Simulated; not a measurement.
# Sb2Cd2Br2S4, a composed functional: a self-consistent calculation at fixed positions

Program: an electronic-structure code (development build), plane waves with its own PAW datasets. The cell is strained, with displaced atoms. It was generated, and needn't be a real material.

## Input

Lengths are in Å, energies in eV and positions fractional. Keys for the starting density, mixing and convergence are left out.

```yaml
crystal:
  lattice:
    - [-9.5e-05, 3.926314, 0.00283]
    - [6.453198, -1.963313, -0.008192]
    - [0.19681, -0.006959, -9.65875]
  atoms:
    - { symbol: Sb, position: [0.309685, 0.583075, 0.317096] }
    - { symbol: Sb, position: [0.695217, 0.428202, 0.691934] }
    - { symbol: Cd, position: [0.006884, 0.99773, 0.006318] }
    - { symbol: Cd, position: [0.006328, 0.006387, 0.494659] }
    - { symbol: Br, position: [0.367974, 0.719763, 0.928612] }
    - { symbol: Br, position: [0.642155, 0.277835, 0.077529] }
    - { symbol: S, position: [0.362053, 0.713649, 0.54717] }
    - { symbol: S, position: [0.650844, 0.284609, 0.446003] }
    - { symbol: S, position: [0.906625, 0.833673, 0.25295] }
    - { symbol: S, position: [0.078917, 0.171891, 0.734512] }
kpoints:
  mp_grid: { grid: [3, 2, 1], shift: [0, 0, 0] }
magnetization:
  spin_polarized: false
scf:
  occupations: { method: gaussian, width: 0.2798 }
hamiltonian:
  pseudopotentials: { kind: paw }
  xc:
    exchange: pbe
    correlation: pbe
    exx: [{ coeff: 0.324, omega: 0.518 }, { coeff: 0.083 }]
basis:
  ecutwfc: 420
```

## Result

The hybrid ran on the mesh above. Its free energy and density were then corrected to a 5×3×2 mesh, by adding the change that a PBE run showed between the two meshes.

- Free energy: -38684.2116 eV per cell, -3868.4212 eV per atom (its zero depends on the PAW datasets)
- Valence electrons: 108
- k-points at the start of the run: 4
- Spin: not polarised

Electrons near each atom are the smooth valence density's integral over a sphere (radii in Å: Sb 1.40, Cd 1.40, Br 1.40, S 1.32). The spheres may overlap, only waves up to 11 Å⁻¹ are summed, and the values aren't ionic charges.

| Atom | Electrons |
|---|---|
| Sb 1 | 12.94 |
| Sb 2 | 12.85 |
| Cd 3 | 18.59 |
| Cd 4 | 18.67 |
| Br 5 | 6.10 |
| Br 6 | 6.10 |
| S 7 | 5.37 |
| S 8 | 5.31 |
| S 9 | 5.37 |
| S 10 | 5.34 |

Long-wave Fourier components of the smooth valence density, as the integral over the cell of the density times exp(-iG·r), in electrons:

| h k l | d, Å | Re | Im |
|---|---|---|---|
| 0 0 1 | 9.659 | -10.4 | -1.59 |
| 0 1 0 | 6.452 | 13.7 | 0.22 |
| 0 1 1 | 5.419 | 19.1 | -1.27 |
| 0 1 -1 | 5.313 | -2.76 | 2.69 |
| 0 0 2 | 4.829 | 21.4 | 0.12 |
| 0 1 2 | 3.906 | 28.2 | -1.05 |
| 0 1 -2 | 3.827 | 47.8 | 0.92 |
| 1 -1 0 | 3.756 | 24.5 | -0.10 |
| 1 0 0 | 3.756 | 19.7 | -0.55 |
| 1 -1 -1 | 3.510 | -10.2 | -0.87 |
| 1 0 1 | 3.507 | -7.66 | -0.25 |
| 1 0 -1 | 3.495 | 11.3 | 1.21 |
| 1 -1 1 | 3.492 | 10.9 | -2.12 |
| 0 2 0 | 3.226 | 23.9 | -1.51 |

This state isn't known to be the ground state.
